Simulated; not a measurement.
# Sr2B4, r2SCAN: a self-consistent calculation at fixed positions

Program: an electronic-structure code (development build), plane waves with its own PAW datasets. The cell is a known structure type with other elements put in, at an estimated volume. It was generated, and needn't be a real material.

## Input

Lengths are in Å, energies in eV and positions fractional. Keys for the starting density, mixing and convergence are left out.

```yaml
crystal:
  lattice:
    - [0.0, 3.928021, 0.0]
    - [3.928021, 0.0, 0.0]
    - [1.964011, 1.964011, -6.138143]
  atoms:
    - { symbol: Sr, position: [0.875, 0.125, 0.75] }
    - { symbol: Sr, position: [0.125, 0.875, 0.25] }
    - { symbol: B, position: [0.54103, 0.29103, 0.41794] }
    - { symbol: B, position: [0.29103, 0.54103, 0.91794] }
    - { symbol: B, position: [0.45897, 0.70897, 0.58206] }
    - { symbol: B, position: [0.70897, 0.45897, 0.08206] }
kpoints:
  mp_grid: { grid: [5, 5, 3], shift: [0.0, 0.0, 0.0] }
magnetization:
  spin_polarized: false
scf:
  occupations: { method: fermi_dirac, width: 0.0101 }
  lower_state_search: "off"
hamiltonian:
  pseudopotentials: { kind: paw }
  xc: r2scan
basis:
  ecutwfc: 500
```

## Result

- Free energy: -7733.0423 eV per cell, -1288.8404 eV per atom (its zero depends on the PAW datasets)
- Energy extrapolated to zero smearing: -7733.0414 eV per cell
- Valence electrons: 32
- k-points at the start of the run: 24
- Spin: not polarised

Electrons near each atom are the smooth valence density's integral over a sphere (radii in Å: Sr 1.40, B 1.15). The spheres may overlap, only waves up to 11 Å⁻¹ are summed, and the values aren't ionic charges.

| Atom | Electrons |
|---|---|
| Sr 1 | 8.18 |
| Sr 2 | 8.18 |
| B 3 | 2.48 |
| B 4 | 2.48 |
| B 5 | 2.48 |
| B 6 | 2.48 |

Long-wave Fourier components of the smooth valence density, as its integral over the cell times exp(-iG·r), in electrons:

| h k l | d, Å | Re | Im |
|---|---|---|---|
| 0 1 1 | 3.741 | 3.81 | 0.00 |
| 1 0 1 | 3.741 | -3.81 | 0.00 |
| 0 1 0 | 3.741 | 3.81 | 0.00 |
| 1 0 0 | 3.741 | 3.81 | 0.00 |
| 0 0 2 | 3.069 | -6.62 | 0.00 |
| 0 1 2 | 2.834 | -6.18 | 0.00 |
| 0 1 -1 | 2.834 | -6.20 | 0.00 |
| 1 0 2 | 2.834 | -6.18 | 0.00 |
| 1 0 -1 | 2.834 | 6.20 | 0.00 |
| 1 1 0 | 2.530 | 9.32 | 0.00 |
| 1 1 2 | 2.530 | -9.32 | 0.00 |
| 1 -1 -1 | 2.530 | 9.32 | 0.00 |
| 1 -1 1 | 2.530 | -9.32 | 0.00 |
| 0 1 3 | 2.082 | -4.72 | 0.00 |

This state isn't known to be the ground state.
